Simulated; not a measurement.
# O12Rb4Na8B4, a composed functional: a self-consistent calculation at fixed positions

Program: an electronic-structure code (development build), plane waves with its own PAW datasets. The cell is disordered. It was generated, and needn't be a real material.

## Input

Lengths are in Å, energies in eV and positions fractional. Keys for the starting density, mixing and convergence are left out.

```yaml
crystal:
  lattice:
    - [7.652475, -0.520677, -0.58935]
    - [-1.20725, 7.724534, 0.688044]
    - [-1.297432, -0.530075, 7.111797]
  atoms:
    - { symbol: O, position: [0.17981, 0.984902, 0.764463] }
    - { symbol: O, position: [0.082164, 0.597283, 0.199233] }
    - { symbol: O, position: [0.9874, 0.604653, 0.790646] }
    - { symbol: O, position: [0.768162, 0.053661, 0.245555] }
    - { symbol: O, position: [0.44342, 0.892931, 0.332035] }
    - { symbol: O, position: [0.672326, 0.605466, 0.436185] }
    - { symbol: O, position: [0.836756, 0.427323, 0.706328] }
    - { symbol: O, position: [0.688635, 0.875898, 0.89376] }
    - { symbol: Rb, position: [0.49689, 0.594635, 0.972927] }
    - { symbol: Rb, position: [0.706522, 0.258747, 0.970766] }
    - { symbol: Rb, position: [0.102538, 0.273949, 0.835714] }
    - { symbol: Rb, position: [0.36952, 0.183951, 0.563907] }
    - { symbol: O, position: [0.759017, 0.423099, 0.292103] }
    - { symbol: O, position: [0.494756, 0.513242, 0.528942] }
    - { symbol: O, position: [0.535319, 0.445825, 0.294743] }
    - { symbol: O, position: [0.876964, 0.022412, 0.938728] }
    - { symbol: Na, position: [0.192518, 0.789864, 0.99628] }
    - { symbol: Na, position: [0.082924, 0.314744, 0.255806] }
    - { symbol: Na, position: [0.756414, 0.200327, 0.493858] }
    - { symbol: Na, position: [0.86952, 0.840518, 0.705396] }
    - { symbol: Na, position: [0.865511, 0.810536, 0.315652] }
    - { symbol: Na, position: [0.378981, 0.119745, 0.151492] }
    - { symbol: Na, position: [0.363817, 0.78355, 0.596627] }
    - { symbol: Na, position: [0.019553, 0.540576, 0.507922] }
    - { symbol: B, position: [0.312624, 0.561921, 0.239841] }
    - { symbol: B, position: [0.164615, 0.806852, 0.304742] }
    - { symbol: B, position: [0.852643, 0.597154, 0.092084] }
    - { symbol: B, position: [0.626622, 0.008121, 0.705156] }
kpoints:
  mp_grid: { grid: [3, 3, 3], shift: [0.0, 0.0, 0.0] }
magnetization:
  spin_polarized: false
scf:
  occupations: { method: gaussian, width: 0.0326 }
  lower_state_search: "off"
hamiltonian:
  pseudopotentials: { kind: paw }
  xc: { exchange: r2scan, correlation: pbe }
basis:
  ecutwfc: 500
```

## Result

- Free energy: -32431.4906 eV per cell, -1158.2675 eV per atom (its zero depends on the PAW datasets)
- Energy extrapolated to zero smearing: -32431.4873 eV per cell
- Valence electrons: 192
- k-points at the start of the run: 14
- Spin: not polarised

Electrons near each atom are the smooth valence density's integral over a sphere (radii in Å: O 0.95, Rb 1.40, Na 1.40, B 1.15). The spheres may overlap, only waves up to 11 Å⁻¹ are summed, and the values aren't ionic charges.

| Atom | Electrons |
|---|---|
| O 1 | 5.57 |
| O 2 | 5.74 |
| O 3 | 5.55 |
| O 4 | 5.50 |
| O 5 | 5.45 |
| O 6 | 5.45 |
| O 7 | 5.58 |
| O 8 | 5.57 |
| Rb 9 | 7.61 |
| Rb 10 | 7.65 |
| Rb 11 | 7.59 |
| Rb 12 | 7.60 |
| O 13 | 5.53 |
| O 14 | 5.46 |
| O 15 | 5.47 |
| O 16 | 5.51 |
| Na 17 | 8.60 |
| Na 18 | 8.40 |
| Na 19 | 8.59 |
| Na 20 | 8.54 |
| Na 21 | 8.58 |
| Na 22 | 8.31 |
| Na 23 | 8.49 |
| Na 24 | 8.55 |
| B 25 | 2.29 |
| B 26 | 2.44 |
| B 27 | 2.34 |
| B 28 | 2.44 |

Long-wave Fourier components of the smooth valence density, as its integral over the cell times exp(-iG·r), in electrons:

| h k l | d, Å | Re | Im |
|---|---|---|---|
| 0 1 0 | 7.644 | -6.37 | 7.91 |
| 1 0 0 | 7.264 | 9.62 | 14.6 |
| 0 0 1 | 7.021 | -8.39 | -7.35 |
| 1 -1 0 | 5.973 | -12.7 | -7.52 |
| 1 0 -1 | 5.811 | 7.14 | -15.7 |
| 0 1 -1 | 5.211 | 19.1 | -10.5 |
| 0 1 1 | 5.131 | 6.37 | 9.98 |
| 1 -1 -1 | 5.046 | 4.64 | 2.52 |
| 1 1 0 | 4.762 | 1.42 | 0.97 |
| 1 0 1 | 4.524 | 8.15 | 3.12 |
| 1 1 -1 | 4.296 | 1.49 | 4.48 |
| 1 -1 1 | 4.175 | 3.74 | 8.32 |
| 0 2 0 | 3.822 | -0.81 | 2.19 |
| 1 -2 0 | 3.744 | 0.54 | 2.76 |

This state isn't known to be the ground state.
